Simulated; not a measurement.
# Rh3LaGa2, r2SCAN: a self-consistent calculation at fixed positions

Program: an electronic-structure code (development build), plane waves with its own PAW datasets. The cell is a known structure type with other elements put in, then strained and with its atoms displaced. It was generated, and needn't be a real material.

## Input

Lengths are in Å, energies in eV and positions fractional. Keys for the starting density, mixing and convergence are left out.

```yaml
crystal:
  lattice:
    - [5.731709, 0.0244, 0.026711]
    - [-2.844723, 4.823345, -0.088681]
    - [0.018671, -0.060798, 3.851779]
  atoms:
    - { symbol: Rh, position: [0.484677, 0.926801, 0.466577] }
    - { symbol: Rh, position: [0.508009, 0.477824, 0.503872] }
    - { symbol: Rh, position: [0.015353, 0.538494, 0.544514] }
    - { symbol: La, position: [0.974839, 0.005188, 0.000186] }
    - { symbol: Ga, position: [0.319767, 0.636673, 0.956214] }
    - { symbol: Ga, position: [0.643385, 0.328472, 0.999013] }
kpoints:
  mp_grid: { grid: [4, 4, 5], shift: [0.0, 0.5, 0.0] }
magnetization:
  spin_polarized: false
scf:
  occupations: { method: fermi_dirac }
  lower_state_search: "off"
hamiltonian:
  pseudopotentials: { kind: paw }
  xc: r2scan
basis:
  ecutwfc: 500
```

## Result

- Free energy: -33094.7177 eV per cell, -5515.7863 eV per atom (its zero depends on the PAW datasets)
- Energy extrapolated to zero smearing: -33094.6565 eV per cell
- Valence electrons: 88
- k-points at the start of the run: 40
- Spin: not polarised

Electrons near each atom are the smooth valence density's integral over a sphere (radii in Å: Rh 1.40, La 1.40, Ga 1.40). The spheres may overlap, only waves up to 11 Å⁻¹ are summed, and the values aren't ionic charges.

| Atom | Electrons |
|---|---|
| Rh 1 | 16.49 |
| Rh 2 | 16.51 |
| Rh 3 | 16.49 |
| La 4 | 8.16 |
| Ga 5 | 12.82 |
| Ga 6 | 12.42 |

Long-wave Fourier components of the smooth valence density, as its integral over the cell times exp(-iG·r), in electrons:

| h k l | d, Å | Re | Im |
|---|---|---|---|
| 1 0 0 | 4.949 | -18.8 | -2.23 |
| 1 -1 0 | 4.911 | -15.3 | 1.63 |
| 0 1 0 | 4.834 | -20.5 | 6.09 |
| 0 0 1 | 3.850 | -11.7 | 4.06 |
| 1 -1 1 | 3.066 | 5.49 | -1.47 |
| 0 1 -1 | 3.059 | 6.90 | -0.30 |
| 1 0 -1 | 3.050 | 3.34 | -2.63 |
| 1 0 1 | 3.028 | 7.83 | 5.26 |
| 1 -1 -1 | 2.995 | 7.06 | 1.82 |
| 0 1 1 | 2.966 | 3.54 | -13.9 |
| 2 -1 0 | 2.866 | 10.3 | 2.65 |
| 1 1 0 | 2.820 | 12.3 | 3.26 |
| 1 -2 0 | 2.798 | 13.3 | 13.5 |
| 2 0 0 | 2.475 | 21.7 | -1.76 |

This state isn't known to be the ground state.
